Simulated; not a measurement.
# Fe2Br4, r2SCAN: a self-consistent calculation at fixed positions

Program: an electronic-structure code (development build), plane waves with its own PAW datasets. The cell is strained, with displaced atoms. It was generated, and needn't be a real material.

## Input

Lengths are in Å, energies in eV and positions fractional. Keys for the starting density, mixing and convergence are left out.

```yaml
crystal:
  lattice:
    - [5.843365, 3.308314, 0.011927]
    - [-1.926286, 3.271071, -0.038831]
    - [0.04185, -0.049776, 6.242626]
  atoms:
    - { symbol: Fe, position: [0.994889, 0.973235, 0.993486] }
    - { symbol: Fe, position: [0.483356, 0.450841, 0.007824] }
    - { symbol: Br, position: [0.341609, 0.004707, 0.213742] }
    - { symbol: Br, position: [0.83094, 0.49965, 0.253679] }
    - { symbol: Br, position: [0.161093, 0.483301, 0.786373] }
    - { symbol: Br, position: [0.647178, 0.018011, 0.754303] }
kpoints:
  mp_grid: { grid: [3, 5, 3], shift: [0.0, 0.5, 0.5] }
magnetization:
  spin_polarized: false
scf:
  occupations: { method: gaussian, width: 0.0165 }
  lower_state_search: "off"
hamiltonian:
  pseudopotentials: { kind: paw }
  xc: r2scan
basis:
  ecutwfc: 500
```

## Result

- Free energy: -20143.7417 eV per cell, -3357.2903 eV per atom (its zero depends on the PAW datasets)
- Energy extrapolated to zero smearing: -20143.7417 eV per cell
- Valence electrons: 60
- k-points at the start of the run: 23
- Spin: not polarised

Electrons near each atom are the smooth valence density's integral over a sphere (radii in Å: Fe 1.40, Br 1.40). The spheres may overlap, only waves up to 11 Å⁻¹ are summed, and the values aren't ionic charges.

| Atom | Electrons |
|---|---|
| Fe 1 | 15.10 |
| Fe 2 | 15.31 |
| Br 3 | 6.15 |
| Br 4 | 6.04 |
| Br 5 | 6.11 |
| Br 6 | 6.05 |

Long-wave Fourier components of the smooth valence density, as the integral over the cell of the density times exp(-iG·r), in electrons:

| h k l | d, Å | Re | Im |
|---|---|---|---|
| 1 0 0 | 6.714 | -0.69 | -1.10 |
| 0 0 1 | 6.242 | 31.6 | -0.13 |
| 1 0 1 | 4.579 | 0.22 | -1.82 |
| 1 0 -1 | 4.564 | -0.40 | -3.78 |
| 0 1 0 | 3.795 | 0.42 | -2.78 |
| 2 0 0 | 3.357 | 18.2 | 2.95 |
| 1 -1 0 | 3.328 | 16.4 | -4.44 |
| 1 1 0 | 3.280 | 15.4 | 7.03 |
| 0 1 -1 | 3.272 | 0.21 | -2.99 |
| 0 1 1 | 3.214 | 0.88 | -0.52 |
| 0 0 2 | 3.121 | 11.7 | 0.12 |
| 1 -1 1 | 2.961 | 12.4 | -4.18 |
| 2 0 1 | 2.961 | 31.7 | 3.49 |
| 2 0 -1 | 2.952 | 11.8 | 2.43 |

This state isn't known to be the ground state. Spin polarisation was switched off, and a magnetic state may lie much lower.
